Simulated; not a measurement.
# Ga4Sr4Be4, a composed functional: a self-consistent calculation at fixed positions

Program: an electronic-structure code (development build), plane waves with its own PAW datasets. The cell is a known structure type with other elements put in, then strained and with its atoms displaced. It was generated, and needn't be a real material.

## Input

Lengths are in Å, energies in eV and positions fractional. Keys for the starting density, mixing and convergence are left out.

```yaml
crystal:
  lattice:
    - [3.9201, 0.040677, 0.081442]
    - [-1.924823, 3.599821, -0.01134]
    - [0.333928, 0.139107, 17.211772]
  atoms:
    - { symbol: Ga, position: [0.340917, 0.663209, 0.161464] }
    - { symbol: Ga, position: [0.680498, 0.346853, 0.662591] }
    - { symbol: Ga, position: [0.320154, 0.661502, 0.336076] }
    - { symbol: Ga, position: [0.663847, 0.339708, 0.837227] }
    - { symbol: Sr, position: [0.984914, 0.992156, 0.997316] }
    - { symbol: Sr, position: [0.007951, 0.002266, 0.500239] }
    - { symbol: Be, position: [0.338101, 0.663557, 0.615071] }
    - { symbol: Be, position: [0.672428, 0.342476, 0.115187] }
    - { symbol: Be, position: [0.338542, 0.670013, 0.882215] }
    - { symbol: Be, position: [0.665795, 0.325733, 0.381754] }
    - { symbol: Sr, position: [0.992217, 0.989346, 0.250608] }
    - { symbol: Sr, position: [0.005, 0.990758, 0.751618] }
kpoints:
  mp_grid: { grid: [5, 5, 1], shift: [0.5, 0.0, 0.0] }
magnetization:
  spin_polarized: false
scf:
  occupations: { method: fermi_dirac }
  lower_state_search: "off"
hamiltonian:
  pseudopotentials: { kind: paw }
  xc: { exchange: { b88: 0.59, rpw86: 0.41 }, correlation: pbe }
basis:
  ecutwfc: 420
```

## Result

- Free energy: -29845.4503 eV per cell, -2487.1209 eV per atom (its zero depends on the PAW datasets)
- Energy extrapolated to zero smearing: -29845.2481 eV per cell
- Valence electrons: 100
- k-points at the start of the run: 13
- Spin: not polarised

Electrons near each atom are the smooth valence density's integral over a sphere (radii in Å: Ga 1.40, Sr 1.40, Be 1.31). The spheres may overlap, only waves up to 11 Å⁻¹ are summed, and the values aren't ionic charges.

| Atom | Electrons |
|---|---|
| Ga 1 | 12.17 |
| Ga 2 | 12.17 |
| Ga 3 | 12.20 |
| Ga 4 | 12.21 |
| Sr 5 | 8.08 |
| Sr 6 | 8.07 |
| Be 7 | 1.71 |
| Be 8 | 1.71 |
| Be 9 | 1.74 |
| Be 10 | 1.72 |
| Sr 11 | 8.36 |
| Sr 12 | 8.35 |

Long-wave Fourier components of the smooth valence density, as its integral over the cell times exp(-iG·r), in electrons:

| h k l | d, Å | Re | Im |
|---|---|---|---|
| 0 0 1 | 17.200 | 0.22 | 0.17 |
| 0 0 2 | 8.600 | -21.9 | 0.35 |
| 0 0 3 | 5.733 | -0.12 | 0.45 |
| 0 0 4 | 4.300 | -3.53 | -0.57 |
| 0 1 0 | 3.619 | -0.63 | 1.31 |
| 0 1 1 | 3.553 | 26.8 | -0.01 |
| 0 1 -1 | 3.531 | -26.4 | 0.80 |
| 1 0 0 | 3.474 | 1.45 | 0.55 |
| 0 0 5 | 3.440 | -0.51 | 0.48 |
| 1 0 1 | 3.434 | -28.1 | 1.05 |
| 1 -1 0 | 3.417 | 1.11 | -0.69 |
| 1 0 -1 | 3.377 | 25.8 | 0.45 |
| 1 -1 1 | 3.369 | 28.3 | 1.03 |
| 0 1 2 | 3.355 | 9.60 | 0.09 |

This state isn't known to be the ground state.
